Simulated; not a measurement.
# Mg2Ba2Ge2, a composed functional: a self-consistent calculation at fixed positions

Program: an electronic-structure code (development build), plane waves with its own PAW datasets. The cell is a slab in vacuum. It was generated, and needn't be a real material.

## Input

Lengths are in Å, energies in eV and positions fractional. Keys for the starting density, mixing and convergence are left out.

```yaml
crystal:
  lattice:
    - [4.753177, 0.0, 0.0]
    - [-0.091444, -4.577279, 0.0]
    - [0.0, 0.0, 19.723487]
  atoms:
    - { symbol: Mg, position: [0.08961, 0.991861, 0.369981] }
    - { symbol: Mg, position: [0.623917, 0.530928, 0.367211] }
    - { symbol: Ba, position: [0.068127, 0.52753, 0.215107] }
    - { symbol: Ba, position: [0.550464, 0.014109, 0.095426] }
    - { symbol: Ge, position: [0.966537, 0.506057, 0.046708] }
    - { symbol: Ge, position: [0.581414, 0.033355, 0.27789] }
kpoints:
  mp_grid: { grid: [4, 4, 1], shift: [0.5, 0.5, 0.0] }
magnetization:
  spin_polarized: false
scf:
  occupations: { method: fermi_dirac, width: 0.0586 }
  lower_state_search: "off"
hamiltonian:
  pseudopotentials: { kind: paw }
  xc: { exchange: rpbe, correlation: lyp }
basis:
  ecutwfc: 420
```

## Result

- Free energy: -24364.8913 eV per cell, -4060.8152 eV per atom (its zero depends on the PAW datasets)
- Energy extrapolated to zero smearing: -24364.8545 eV per cell
- Valence electrons: 68
- k-points at the start of the run: 8
- Spin: not polarised

Electrons near each atom are the smooth valence density's integral over a sphere (radii in Å: Mg 1.40, Ba 1.40, Ge 1.40). The spheres may overlap, only waves up to 11 Å⁻¹ are summed, and the values aren't ionic charges.

| Atom | Electrons |
|---|---|
| Mg 1 | 8.75 |
| Mg 2 | 8.78 |
| Ba 3 | 7.39 |
| Ba 4 | 7.42 |
| Ge 5 | 12.68 |
| Ge 6 | 12.84 |

Long-wave Fourier components of the smooth valence density, as the integral over the cell of the density times exp(-iG·r), in electrons:

| h k l | d, Å | Re | Im |
|---|---|---|---|
| 0 0 1 | 19.724 | 7.58 | -47.1 |
| 0 0 2 | 9.862 | -7.80 | 4.27 |
| 0 0 3 | 6.574 | 22.6 | -11.2 |
| 0 0 4 | 4.931 | -3.50 | -21.3 |
| 1 0 0 | 4.752 | 2.21 | 9.14 |
| 1 0 1 | 4.620 | 14.6 | 5.44 |
| 1 0 -1 | 4.620 | 2.32 | -2.46 |
| 0 1 0 | 4.577 | -0.12 | 0.55 |
| 0 1 1 | 4.459 | -9.90 | -6.31 |
| 0 1 -1 | 4.459 | -9.73 | 4.80 |
| 1 0 2 | 4.281 | 11.2 | -6.65 |
| 1 0 -2 | 4.281 | 13.8 | 4.89 |
| 0 1 2 | 4.152 | -13.9 | 8.92 |
| 0 1 -2 | 4.152 | -12.0 | -6.09 |

This state isn't known to be the ground state.
